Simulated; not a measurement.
# O8Nb2Sr2, r2SCAN: a self-consistent calculation at fixed positions

Program: an electronic-structure code (development build), plane waves with its own PAW datasets. The cell is a known structure type with other elements put in, at an estimated volume. It was generated, and needn't be a real material.

## Input

Lengths are in Å, energies in eV and positions fractional. Keys for the starting density, mixing and convergence are left out.

```yaml
crystal:
  lattice:
    - [0.0, 4.114564, 0.0]
    - [6.868276, -2.057282, 0.0]
    - [2.205954, 0.0, -6.829768]
  atoms:
    - { symbol: O, position: [0.11344, 0.27468, 0.4853] }
    - { symbol: O, position: [0.83876, 0.72532, 0.5147] }
    - { symbol: O, position: [0.25313, 0.51886, 0.8539] }
    - { symbol: O, position: [0.73427, 0.48114, 0.1461] }
    - { symbol: Nb, position: [0.10317, 0.20634, 0.76946] }
    - { symbol: Nb, position: [0.89683, 0.79366, 0.23054] }
    - { symbol: O, position: [0.37116, 0.72492, 0.201] }
    - { symbol: O, position: [0.64624, 0.27508, 0.799] }
    - { symbol: O, position: [0.08013, 0.10966, 0.1391] }
    - { symbol: O, position: [0.97047, 0.89034, 0.8609] }
    - { symbol: Sr, position: [0.20479, 0.39422, 0.18645] }
    - { symbol: Sr, position: [0.81057, 0.60578, 0.81355] }
kpoints:
  mp_grid: { grid: [5, 3, 3], shift: [0.5, 0.0, 0.0] }
magnetization:
  spin_polarized: false
scf:
  occupations: { method: fermi_dirac, width: 0.0391 }
  lower_state_search: "off"
hamiltonian:
  pseudopotentials: { kind: paw }
  xc: r2scan
basis:
  ecutwfc: 500
```

## Result

- Free energy: -20787.5532 eV per cell, -1732.2961 eV per atom (its zero depends on the PAW datasets)
- Energy extrapolated to zero smearing: -20787.5267 eV per cell
- Valence electrons: 94
- k-points at the start of the run: 23
- Spin: not polarised

Electrons near each atom are the smooth valence density's integral over a sphere (radii in Å: O 0.95, Nb 1.40, Sr 1.40). The spheres may overlap, only waves up to 11 Å⁻¹ are summed, and the values aren't ionic charges.

| Atom | Electrons |
|---|---|
| O 1 | 5.66 |
| O 2 | 5.66 |
| O 3 | 5.65 |
| O 4 | 5.65 |
| Nb 5 | 11.14 |
| Nb 6 | 11.14 |
| O 7 | 5.66 |
| O 8 | 5.66 |
| O 9 | 5.64 |
| O 10 | 5.64 |
| Sr 11 | 8.81 |
| Sr 12 | 8.81 |

Long-wave Fourier components of the smooth valence density, as its integral over the cell times exp(-iG·r), in electrons:

| h k l | d, Å | Re | Im |
|---|---|---|---|
| 0 0 1 | 6.830 | 15.5 | 0.00 |
| 0 1 0 | 6.536 | -13.1 | 0.00 |
| 0 1 1 | 5.673 | 9.64 | 0.00 |
| 0 1 -1 | 4.130 | -15.2 | 0.00 |
| 1 0 0 | 3.925 | 26.0 | -0.37 |
| 1 -1 0 | 3.925 | 26.0 | -0.37 |
| 1 0 1 | 3.547 | -3.08 | -0.40 |
| 1 -1 -1 | 3.547 | -3.08 | -0.40 |
| 0 1 2 | 3.500 | 1.77 | 0.00 |
| 0 0 2 | 3.415 | -24.4 | 0.00 |
| 0 2 1 | 3.380 | 21.9 | 0.00 |
| 1 0 -1 | 3.275 | 3.02 | -3.24 |
| 1 -1 1 | 3.275 | 3.02 | -3.24 |
| 0 2 0 | 3.268 | -16.6 | 0.00 |

This state isn't known to be the ground state.
